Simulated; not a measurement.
# Sr2N4H8, r2SCAN: a self-consistent calculation at fixed positions

Program: an electronic-structure code (development build), plane waves with its own PAW datasets. The cell is a crystal's, with a point defect. It was generated, and needn't be a real material. It carries a charge of +1 e.

## Input

Lengths are in Å, energies in eV and positions fractional. Keys for the starting density, mixing and convergence are left out.

```yaml
crystal:
  lattice:
    - [0.035867, 5.455053, -0.001449]
    - [5.432651, 0.035867, 0.011534]
    - [2.722716, 2.746911, -5.474033]
  atoms:
    - { symbol: Sr, position: [0.991081, 0.000582, 0.006623] }
    - { symbol: Sr, position: [0.748969, 0.248597, 0.499747] }
    - { symbol: "N", position: [0.23162, 0.234747, 0.525843] }
    - { symbol: "N", position: [0.976963, 0.493648, 0.021616] }
    - { symbol: "N", position: [0.510147, 0.013525, 0.982512] }
    - { symbol: H, position: [0.76222, 0.761612, 0.481715] }
    - { symbol: H, position: [0.868277, 0.700105, 0.600338] }
    - { symbol: H, position: [0.45257, 0.801627, 0.093577] }
    - { symbol: H, position: [0.534538, 0.689871, 0.607529] }
    - { symbol: "N", position: [0.446981, 0.111464, 0.10178] }
    - { symbol: H, position: [0.884864, 0.560131, 0.901605] }
    - { symbol: H, position: [0.304759, 0.137048, 0.394474] }
    - { symbol: H, position: [0.205043, 0.540459, 0.906662] }
    - { symbol: H, position: [0.296693, 0.463817, 0.402313] }
kpoints:
  mp_grid: { grid: [4, 4, 4], shift: [0.5, 0.0, 0.5] }
magnetization:
  spin_polarized: false
scf:
  occupations: { method: fermi_dirac }
  lower_state_search: "off"
hamiltonian:
  pseudopotentials: { kind: paw }
  xc: r2scan
total_charge: 1
basis:
  ecutwfc: 500
```

## Result

- Free energy: -8780.6423 eV per cell, -627.1887 eV per atom (its zero depends on the PAW datasets)
- Energy extrapolated to zero smearing: -8780.5596 eV per cell
- Valence electrons: 47
- k-points at the start of the run: 32
- Spin: not polarised

Electrons near each atom are the smooth valence density's integral over a sphere (radii in Å: Sr 1.40, N 1.02, H 0.66). The spheres may overlap, only waves up to 11 Å⁻¹ are summed, and the values aren't ionic charges.

| Atom | Electrons |
|---|---|
| Sr 1 | 7.97 |
| Sr 2 | 7.97 |
| N 3 | 4.99 |
| N 4 | 5.08 |
| N 5 | 6.09 |
| H 6 | 0.62 |
| H 7 | 0.60 |
| H 8 | 0.91 |
| H 9 | 0.59 |
| N 10 | 5.76 |
| H 11 | 0.89 |
| H 12 | 0.77 |
| H 13 | 0.79 |
| H 14 | 0.78 |

Long-wave Fourier components of the smooth valence density, as the integral over the cell of the density times exp(-iG·r), in electrons:

| h k l | d, Å | Re | Im |
|---|---|---|---|
| 0 0 1 | 5.479 | 6.14 | -1.76 |
| 1 0 1 | 4.884 | 2.85 | -0.83 |
| 1 0 0 | 4.882 | 3.13 | 2.01 |
| 0 1 0 | 4.875 | 8.29 | -12.0 |
| 0 1 1 | 4.859 | 6.09 | 5.91 |
| 1 1 1 | 3.875 | -4.98 | 2.87 |
| 1 -1 0 | 3.824 | -4.69 | -2.92 |
| 1 1 0 | 3.167 | -6.19 | 0.51 |
| 1 1 2 | 3.160 | -3.29 | 3.29 |
| 1 -1 1 | 3.141 | -6.26 | -0.74 |
| 1 -1 -1 | 3.131 | -3.02 | -3.61 |
| 0 1 -1 | 3.037 | 7.46 | 7.05 |
| 1 0 2 | 3.036 | 3.67 | 4.06 |
| 1 0 -1 | 3.034 | 3.37 | -3.17 |

This state isn't known to be the ground state.
